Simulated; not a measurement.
# F8Li4Cs4, a composed functional: a self-consistent calculation at fixed positions

Program: an electronic-structure code (development build), plane waves with its own PAW datasets. The cell is strained, with displaced atoms. It was generated, and needn't be a real material.

## Input

Lengths are in Å, energies in eV and positions fractional. Keys for the starting density, mixing and convergence are left out.

```yaml
crystal:
  lattice:
    - [6.025411, -0.166139, 0.082387]
    - [3.173592, -5.684963, 0.038812]
    - [0.003814, -0.006543, -8.255713]
  atoms:
    - { symbol: F, position: [0.663875, 0.672581, 0.747514] }
    - { symbol: F, position: [0.345408, 0.3187, 0.255909] }
    - { symbol: Li, position: [0.458478, 0.593144, 0.639849] }
    - { symbol: Li, position: [0.963851, 0.578826, 0.859483] }
    - { symbol: Li, position: [0.532318, 0.419957, 0.361636] }
    - { symbol: Li, position: [0.034517, 0.426489, 0.135263] }
    - { symbol: Cs, position: [0.6606, 0.178461, 0.926987] }
    - { symbol: Cs, position: [0.150999, 0.185292, 0.570616] }
    - { symbol: Cs, position: [0.340052, 0.81762, 0.074544] }
    - { symbol: Cs, position: [0.843706, 0.815188, 0.423092] }
    - { symbol: F, position: [0.157928, 0.697725, 0.749239] }
    - { symbol: F, position: [0.841807, 0.306537, 0.252447] }
    - { symbol: F, position: [0.597077, 0.290862, 0.577304] }
    - { symbol: F, position: [0.115102, 0.285752, 0.923187] }
    - { symbol: F, position: [0.401522, 0.708343, 0.424939] }
    - { symbol: F, position: [0.886765, 0.720309, 0.077151] }
kpoints:
  mp_grid: { grid: [4, 3, 2], shift: [0.0, 0.0, 0.0] }
magnetization:
  spin_polarized: false
scf:
  occupations: { method: fermi_dirac }
  lower_state_search: "off"
hamiltonian:
  pseudopotentials: { kind: paw }
  xc: { exchange: rpbe, correlation: pbe }
basis:
  ecutwfc: 420
```

## Result

- Free energy: -30048.1349 eV per cell, -1878.0084 eV per atom (its zero depends on the PAW datasets)
- Energy extrapolated to zero smearing: -30048.1349 eV per cell
- Valence electrons: 104
- k-points at the start of the run: 14
- Spin: not polarised

Electrons near each atom are the smooth valence density's integral over a sphere (radii in Å: F 0.96, Li 1.40, Cs 1.40). The spheres may overlap, only waves up to 11 Å⁻¹ are summed, and the values aren't ionic charges.

| Atom | Electrons |
|---|---|
| F 1 | 6.73 |
| F 2 | 6.73 |
| Li 3 | 4.62 |
| Li 4 | 4.36 |
| Li 5 | 4.76 |
| Li 6 | 4.26 |
| Cs 7 | 6.73 |
| Cs 8 | 6.73 |
| Cs 9 | 6.73 |
| Cs 10 | 6.73 |
| F 11 | 6.72 |
| F 12 | 6.71 |
| F 13 | 6.74 |
| F 14 | 6.75 |
| F 15 | 6.76 |
| F 16 | 6.75 |

Long-wave Fourier components of the smooth valence density, as its integral over the cell times exp(-iG·r), in electrons:

| h k l | d, Å | Re | Im |
|---|---|---|---|
| 0 0 1 | 8.255 | -0.54 | -0.17 |
| 0 1 0 | 5.595 | -14.8 | 0.21 |
| 1 1 0 | 5.429 | 0.90 | 0.22 |
| 1 0 0 | 5.180 | -0.36 | 0.14 |
| 0 1 1 | 4.636 | -5.80 | -0.03 |
| 0 1 -1 | 4.627 | 7.73 | 0.53 |
| 1 1 -1 | 4.559 | -14.0 | 0.28 |
| 1 1 1 | 4.513 | -12.4 | 0.52 |
| 1 0 -1 | 4.412 | 13.0 | -0.10 |
| 1 0 1 | 4.364 | 13.8 | 0.41 |
| 0 0 2 | 4.128 | -0.68 | 0.45 |
| 0 1 2 | 3.325 | 11.9 | -0.39 |
| 0 1 -2 | 3.318 | 9.69 | 0.09 |
| 1 1 -2 | 3.303 | -0.99 | 0.39 |

This state isn't known to be the ground state.
